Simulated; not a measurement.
# SrF5Cr, PBEsol: a self-consistent calculation at fixed positions

Program: an electronic-structure code (development build), plane waves with its own PAW datasets. The cell is a crystal's, with a point defect. It was generated, and needn't be a real material.

## Input

Lengths are in Å, energies in eV and positions fractional. Keys for the starting density, mixing and convergence are left out.

```yaml
crystal:
  lattice:
    - [3.695451, 2.107329, 2.41311]
    - [-3.619301, 2.076136, 2.322772]
    - [0.011062, -4.068285, 2.264617]
  atoms:
    - { symbol: Sr, position: [0.492005, 0.487073, 0.536927] }
    - { symbol: F, position: [0.253903, 0.890551, 0.286706] }
    - { symbol: F, position: [0.272925, 0.249414, 0.859769] }
    - { symbol: F, position: [0.751231, 0.09797, 0.781842] }
    - { symbol: F, position: [0.094362, 0.722823, 0.731428] }
    - { symbol: F, position: [0.715701, 0.783611, 0.112728] }
    - { symbol: Cr, position: [0.016525, 0.980613, 0.009932] }
kpoints:
  mp_grid: { grid: [4, 4, 4], shift: [0.0, 0.5, 0.5] }
magnetization:
  spin_polarized: false
scf:
  occupations: { method: fermi_dirac }
  lower_state_search: "off"
hamiltonian:
  pseudopotentials: { kind: paw }
  xc: pbesol
basis:
  ecutwfc: 420
```

## Result

- Free energy: -10848.0964 eV per cell, -1549.7281 eV per atom (its zero depends on the PAW datasets)
- Energy extrapolated to zero smearing: -10847.9128 eV per cell
- Valence electrons: 59
- k-points at the start of the run: 32
- Spin: not polarised

Electrons near each atom are the smooth valence density's integral over a sphere (radii in Å: Sr 1.40, F 0.96, Cr 1.40). The spheres may overlap, only waves up to 11 Å⁻¹ are summed, and the values aren't ionic charges.

| Atom | Electrons |
|---|---|
| Sr 1 | 7.94 |
| F 2 | 6.74 |
| F 3 | 6.72 |
| F 4 | 6.74 |
| F 5 | 6.73 |
| F 6 | 6.73 |
| Cr 7 | 15.35 |

Long-wave Fourier components of the smooth valence density, as its integral over the cell times exp(-iG·r), in electrons:

| h k l | d, Å | Re | Im |
|---|---|---|---|
| 1 0 0 | 4.777 | 7.45 | -5.30 |
| 0 1 0 | 4.658 | 15.0 | 7.40 |
| 0 0 1 | 4.548 | 12.8 | 8.10 |
| 1 -1 0 | 3.656 | 15.6 | -4.87 |
| 1 0 -1 | 3.592 | 13.5 | -0.60 |
| 0 1 -1 | 3.567 | 6.50 | 3.45 |
| 1 1 0 | 3.086 | 11.9 | 6.82 |
| 1 0 1 | 3.060 | 12.0 | 5.87 |
| 0 1 1 | 3.011 | 23.7 | -3.06 |
| 1 -1 1 | 2.864 | 9.63 | -0.36 |
| 1 1 -1 | 2.853 | 10.8 | -0.56 |
| 1 -1 -1 | 2.836 | 14.6 | 3.49 |
| 2 0 0 | 2.389 | -5.41 | -5.97 |
| 1 1 1 | 2.332 | -14.3 | 2.75 |

This state isn't known to be the ground state.
